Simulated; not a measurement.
# V2Cl4, r2SCAN: a self-consistent calculation at fixed positions

Program: an electronic-structure code (development build), plane waves with its own PAW datasets. The cell matches entry 1528165 of the Crystallography Open Database, at 0.973 times its volume per atom.

## Input

Lengths are in Å, energies in eV and positions fractional. Keys for the starting density, mixing and convergence are left out.

```yaml
crystal:
  lattice:
    - [1.78379885, 3.08962879, 0.0]
    - [-1.78379885, 3.08962879, 5.77752626]
    - [3.56759769, 0.0, 5.77752626]
  symmetry: { detect: false, time_reversal: true }
  atoms:
    - { symbol: V, position: [0.0, 0.0, 0.0], spin: 2.0 }
    - { symbol: V, position: [0.5, 0.5, 0.5], spin: 2.0 }
    - { symbol: Cl, position: [0.375, 0.2917, 0.9583] }
    - { symbol: Cl, position: [0.875, 0.7917, 0.4583] }
    - { symbol: Cl, position: [0.125, 0.2083, 0.5417] }
    - { symbol: Cl, position: [0.625, 0.7083, 0.0417] }
kpoints:
  mp_grid: { grid: [5, 4, 4], shift: [0.5, 0.0, 0.0] }
magnetization:
  spin_polarized: true
scf:
  occupations: { method: fermi_dirac }
  lower_state_search: standard
hamiltonian:
  pseudopotentials: { kind: paw }
  xc: r2scan
total_charge: 1
basis:
  ecutwfc: 500
```

## Result

- Free energy: -10184.5835 eV per cell, -1697.4306 eV per atom (its zero depends on the PAW datasets)
- Energy extrapolated to zero smearing: -10184.5233 eV per cell
- Valence electrons: 53
- k-points at the start of the run: 42
- Spin: collinear
- Total spin moment of the cell: about 0.0 μB

Electrons near each atom are the smooth valence density's integral over a sphere (radii in Å: V 1.40, Cl 1.28). The spheres may overlap, only waves up to 11 Å⁻¹ are summed, and the values aren't ionic charges. The spin moments are the program's own, from other spheres that don't overlap.

| Atom | Electrons | Spin moment, μB |
|---|---|---|
| V 1 | 11.72 | 2.15 |
| V 2 | 11.72 | -2.15 |
| Cl 3 | 6.20 | -0.01 |
| Cl 4 | 6.20 | 0.01 |
| Cl 5 | 6.20 | 0.01 |
| Cl 6 | 6.20 | -0.01 |

Long-wave Fourier components of the smooth valence density, as its integral over the cell times exp(-iG·r), in electrons:

| h k l | d, Å | Re | Im |
|---|---|---|---|
| 0 1 1 | 5.777 | 22.1 | 0.00 |
| 1 0 1 | 3.090 | 9.59 | 0.00 |
| 0 1 -1 | 3.090 | 9.54 | 0.00 |
| 1 1 0 | 3.090 | 9.59 | 0.00 |
| 0 2 2 | 2.889 | 3.02 | 0.00 |
| 1 -1 0 | 2.724 | 25.7 | 0.00 |
| 0 2 0 | 2.724 | 4.94 | 0.00 |
| 1 1 2 | 2.724 | 4.96 | 0.00 |
| 0 0 2 | 2.724 | 25.5 | 0.00 |
| 1 2 1 | 2.724 | 25.7 | 0.00 |
| 1 0 -1 | 2.724 | 4.96 | 0.00 |
| 1 -2 -1 | 2.110 | 15.8 | 0.00 |
| 0 3 1 | 2.110 | 15.3 | 0.00 |
| 1 2 3 | 2.110 | 15.3 | 0.00 |

This state isn't known to be the ground state.
